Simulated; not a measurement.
# Tl4Pb2Hf2S8, a composed functional: a self-consistent calculation at fixed positions

Program: an electronic-structure code (development build), plane waves with its own PAW datasets. The cell matches entry 4337051 of the Crystallography Open Database, at 1.009 times its volume per atom.

## Input

Lengths are in Å, energies in eV and positions fractional. Keys for the starting density, mixing and convergence are left out.

```yaml
crystal:
  lattice:
    - [7.75776835, 4.1249894, 0.0]
    - [7.75776835, -4.1249894, 0.0]
    - [2.22056873, 0.0, -6.35339137]
  atoms:
    - { symbol: Tl, position: [0.62371, 0.87475, 0.76947] }
    - { symbol: Tl, position: [0.12525, 0.37629, 0.73053] }
    - { symbol: Tl, position: [0.37629, 0.12525, 0.23053] }
    - { symbol: Tl, position: [0.87475, 0.62371, 0.26947] }
    - { symbol: Pb, position: [0.62321, 0.37679, 0.75] }
    - { symbol: Pb, position: [0.37679, 0.62321, 0.25] }
    - { symbol: Hf, position: [0.12089, 0.87911, 0.75] }
    - { symbol: Hf, position: [0.87911, 0.12089, 0.25] }
    - { symbol: S, position: [0.1977, 0.9939, 0.9972] }
    - { symbol: S, position: [0.0061, 0.8023, 0.5028] }
    - { symbol: S, position: [0.8023, 0.0061, 0.0028] }
    - { symbol: S, position: [0.9939, 0.1977, 0.4972] }
    - { symbol: S, position: [0.4434, 0.7704, 0.5362] }
    - { symbol: S, position: [0.2296, 0.5566, 0.9638] }
    - { symbol: S, position: [0.5566, 0.2296, 0.4638] }
    - { symbol: S, position: [0.7704, 0.4434, 0.0362] }
kpoints:
  mp_grid: { grid: [3, 3, 3], shift: [0.5, 0.5, 0.5] }
magnetization:
  spin_polarized: false
scf:
  occupations: { method: fermi_dirac }
  lower_state_search: "off"
hamiltonian:
  pseudopotentials: { kind: paw }
  xc: { exchange: r2scan, correlation: pbe }
basis:
  ecutwfc: 500
```

## Result

- Free energy: -108391.5290 eV per cell, -6774.4706 eV per atom (its zero depends on the PAW datasets)
- Energy extrapolated to zero smearing: -108391.5289 eV per cell
- Valence electrons: 180
- k-points at the start of the run: 10
- Spin: not polarised

Electrons near each atom are the smooth valence density's integral over a sphere (radii in Å: Tl 1.40, Pb 1.40, Hf 1.40, S 1.32). The spheres may overlap, only waves up to 11 Å⁻¹ are summed, and the values aren't ionic charges.

| Atom | Electrons |
|---|---|
| Tl 1 | 11.16 |
| Tl 2 | 11.16 |
| Tl 3 | 11.16 |
| Tl 4 | 11.16 |
| Pb 5 | 11.83 |
| Pb 6 | 11.83 |
| Hf 7 | 23.83 |
| Hf 8 | 23.83 |
| S 9 | 5.43 |
| S 10 | 5.43 |
| S 11 | 5.43 |
| S 12 | 5.43 |
| S 13 | 5.37 |
| S 14 | 5.37 |
| S 15 | 5.37 |
| S 16 | 5.37 |

Long-wave Fourier components of the smooth valence density, as its integral over the cell times exp(-iG·r), in electrons:

| h k l | d, Å | Re | Im |
|---|---|---|---|
| 1 1 0 | 7.323 | 38.9 | 0.00 |
| 0 1 0 | 7.188 | 22.3 | 0.00 |
| 1 0 0 | 7.188 | 22.3 | 0.00 |
| 0 1 1 | 5.196 | -18.2 | 0.00 |
| 1 0 1 | 5.196 | 18.2 | 0.00 |
| 0 1 -1 | 4.419 | 17.9 | 0.00 |
| 1 0 -1 | 4.419 | -17.9 | 0.00 |
| 1 2 0 | 4.202 | 16.8 | 0.00 |
| 2 1 0 | 4.202 | 16.8 | 0.00 |
| 1 -1 0 | 4.125 | -0.61 | 0.00 |
| 1 2 1 | 4.077 | -18.8 | 0.00 |
| 2 1 1 | 4.077 | 18.8 | 0.00 |
| 2 2 0 | 3.662 | 66.3 | 0.00 |
| 0 2 0 | 3.594 | 2.51 | 0.00 |

This state isn't known to be the ground state.
